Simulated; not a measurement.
# Lu2Na2S3, r2SCAN: a self-consistent calculation at fixed positions

Program: an electronic-structure code (development build), plane waves with its own PAW datasets. The cell is a crystal's, with a point defect. It was generated, and needn't be a real material.

## Input

Lengths are in Å, energies in eV and positions fractional. Keys for the starting density, mixing and convergence are left out.

```yaml
crystal:
  lattice:
    - [5.762075, 3.347071, -0.034767]
    - [-1.883019, 3.281821, -0.034287]
    - [1.920284, 1.048132, 6.482098]
  atoms:
    - { symbol: Lu, position: [0.985506, 0.502287, 0.520342] }
    - { symbol: Lu, position: [0.488581, 0.985121, 0.52309] }
    - { symbol: Na, position: [0.99956, 0.043133, 0.973114] }
    - { symbol: Na, position: [0.504741, 0.492162, 0.981011] }
    - { symbol: S, position: [0.20992, 0.512301, 0.748128] }
    - { symbol: S, position: [0.767218, 0.027283, 0.73442] }
    - { symbol: S, position: [0.74771, 0.49293, 0.266178] }
kpoints:
  mp_grid: { grid: [3, 5, 3], shift: [0.5, 0.5, 0.0] }
magnetization:
  spin_polarized: false
scf:
  occupations: { method: gaussian, width: 0.0626 }
  lower_state_search: "off"
hamiltonian:
  pseudopotentials: { kind: paw }
  xc: r2scan
total_charge: -1
basis:
  ecutwfc: 500
```

## Result

- Free energy: -35183.6193 eV per cell, -5026.2313 eV per atom (its zero depends on the PAW datasets)
- Energy extrapolated to zero smearing: -35183.6156 eV per cell
- Valence electrons: 87
- k-points at the start of the run: 23
- Spin: not polarised

Electrons near each atom are the smooth valence density's integral over a sphere (radii in Å: Lu 1.40, Na 1.40, S 1.32). The spheres may overlap, only waves up to 11 Å⁻¹ are summed, and the values aren't ionic charges.

| Atom | Electrons |
|---|---|
| Lu 1 | 23.06 |
| Lu 2 | 22.89 |
| Na 3 | 8.49 |
| Na 4 | 8.32 |
| S 5 | 5.59 |
| S 6 | 5.62 |
| S 7 | 5.46 |

Long-wave Fourier components of the smooth valence density, as its integral over the cell times exp(-iG·r), in electrons:

| h k l | d, Å | Re | Im |
|---|---|---|---|
| 0 0 1 | 6.493 | -29.7 | 13.5 |
| 1 0 0 | 6.325 | 1.78 | 5.77 |
| 1 0 1 | 5.473 | 4.37 | 0.82 |
| 1 0 -1 | 3.951 | -3.66 | -2.27 |
| 0 1 0 | 3.783 | -4.01 | -0.74 |
| 1 0 2 | 3.348 | -1.13 | -1.32 |
| 0 1 -1 | 3.295 | -0.38 | -7.57 |
| 2 0 1 | 3.278 | -20.9 | -1.88 |
| 1 1 0 | 3.262 | -21.6 | -3.23 |
| 0 0 2 | 3.246 | 38.5 | -5.81 |
| 0 1 1 | 3.243 | 0.08 | -0.54 |
| 1 -1 0 | 3.231 | -23.5 | 2.57 |
| 2 0 0 | 3.162 | 39.9 | 4.45 |
| 1 -1 1 | 3.121 | 39.2 | -1.18 |

This state isn't known to be the ground state.
